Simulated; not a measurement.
# Mo6S8Sn, PBE: a self-consistent calculation at fixed positions

Program: an electronic-structure code (development build), plane waves with its own PAW datasets. The cell is disordered. It was generated, and needn't be a real material.

## Input

Lengths are in Å, energies in eV and positions fractional. Keys for the starting density, mixing and convergence are left out.

```yaml
crystal:
  lattice:
    - [7.49116, -0.488729, -0.581318]
    - [-0.816546, 5.960993, 0.010724]
    - [-1.209261, 0.825948, 7.047115]
  atoms:
    - { symbol: Mo, position: [0.841452, 0.069332, 0.969142] }
    - { symbol: Mo, position: [0.728578, 0.54437, 0.960511] }
    - { symbol: Mo, position: [0.878217, 0.700045, 0.368979] }
    - { symbol: Mo, position: [0.344229, 0.124403, 0.62291] }
    - { symbol: Mo, position: [0.969173, 0.245481, 0.590201] }
    - { symbol: Mo, position: [0.633203, 0.861004, 0.586803] }
    - { symbol: S, position: [0.662903, 0.414845, 0.593872] }
    - { symbol: S, position: [0.44517, 0.547606, 0.139426] }
    - { symbol: S, position: [0.024355, 0.389741, 0.223621] }
    - { symbol: S, position: [0.159718, 0.011529, 0.257782] }
    - { symbol: S, position: [0.318502, 0.574349, 0.410804] }
    - { symbol: S, position: [0.121106, 0.720885, 0.00945] }
    - { symbol: Sn, position: [0.304909, 0.628662, 0.764457] }
    - { symbol: S, position: [0.208412, 0.141424, 0.938932] }
    - { symbol: S, position: [0.477166, 0.947729, 0.005245] }
kpoints:
  mp_grid: { grid: [3, 3, 3], shift: [0.5, 0.0, 0.0] }
magnetization:
  spin_polarized: false
scf:
  occupations: { method: fermi_dirac }
  lower_state_search: "off"
hamiltonian:
  pseudopotentials: { kind: paw }
  xc: pbe
basis:
  ecutwfc: 420
```

## Result

- Free energy: -42962.7193 eV per cell, -2864.1813 eV per atom (its zero depends on the PAW datasets)
- Energy extrapolated to zero smearing: -42962.4376 eV per cell
- Valence electrons: 146
- k-points at the start of the run: 14
- Spin: not polarised

Electrons near each atom are the smooth valence density's integral over a sphere (radii in Å: Mo 1.40, S 1.32, Sn 1.40). The spheres may overlap, only waves up to 11 Å⁻¹ are summed, and the values aren't ionic charges.

| Atom | Electrons |
|---|---|
| Mo 1 | 12.19 |
| Mo 2 | 12.19 |
| Mo 3 | 12.15 |
| Mo 4 | 12.26 |
| Mo 5 | 12.23 |
| Mo 6 | 12.24 |
| S 7 | 5.21 |
| S 8 | 5.21 |
| S 9 | 5.29 |
| S 10 | 5.23 |
| S 11 | 5.27 |
| S 12 | 5.23 |
| Sn 13 | 12.24 |
| S 14 | 5.29 |
| S 15 | 5.22 |

Long-wave Fourier components of the smooth valence density, as the integral over the cell of the density times exp(-iG·r), in electrons:

| h k l | d, Å | Re | Im |
|---|---|---|---|
| 1 0 0 | 7.181 | 4.90 | 4.50 |
| 0 0 1 | 6.939 | -2.77 | 17.8 |
| 0 1 0 | 5.870 | -1.36 | 7.29 |
| 1 0 -1 | 5.684 | -2.53 | 18.3 |
| 1 -1 0 | 4.984 | 6.83 | 10.7 |
| 0 1 1 | 4.703 | 6.30 | 9.04 |
| 1 -1 -1 | 4.601 | 11.8 | 2.88 |
| 1 0 1 | 4.501 | 5.56 | -10.5 |
| 0 1 -1 | 4.289 | -9.65 | -3.49 |
| 1 1 0 | 4.205 | -4.88 | -14.0 |
| 1 1 -1 | 3.709 | 13.5 | -3.06 |
| 1 -1 1 | 3.656 | -13.3 | -7.86 |
| 2 0 0 | 3.591 | -14.1 | 17.2 |
| 2 0 -1 | 3.537 | -8.41 | 9.72 |

This state isn't known to be the ground state.
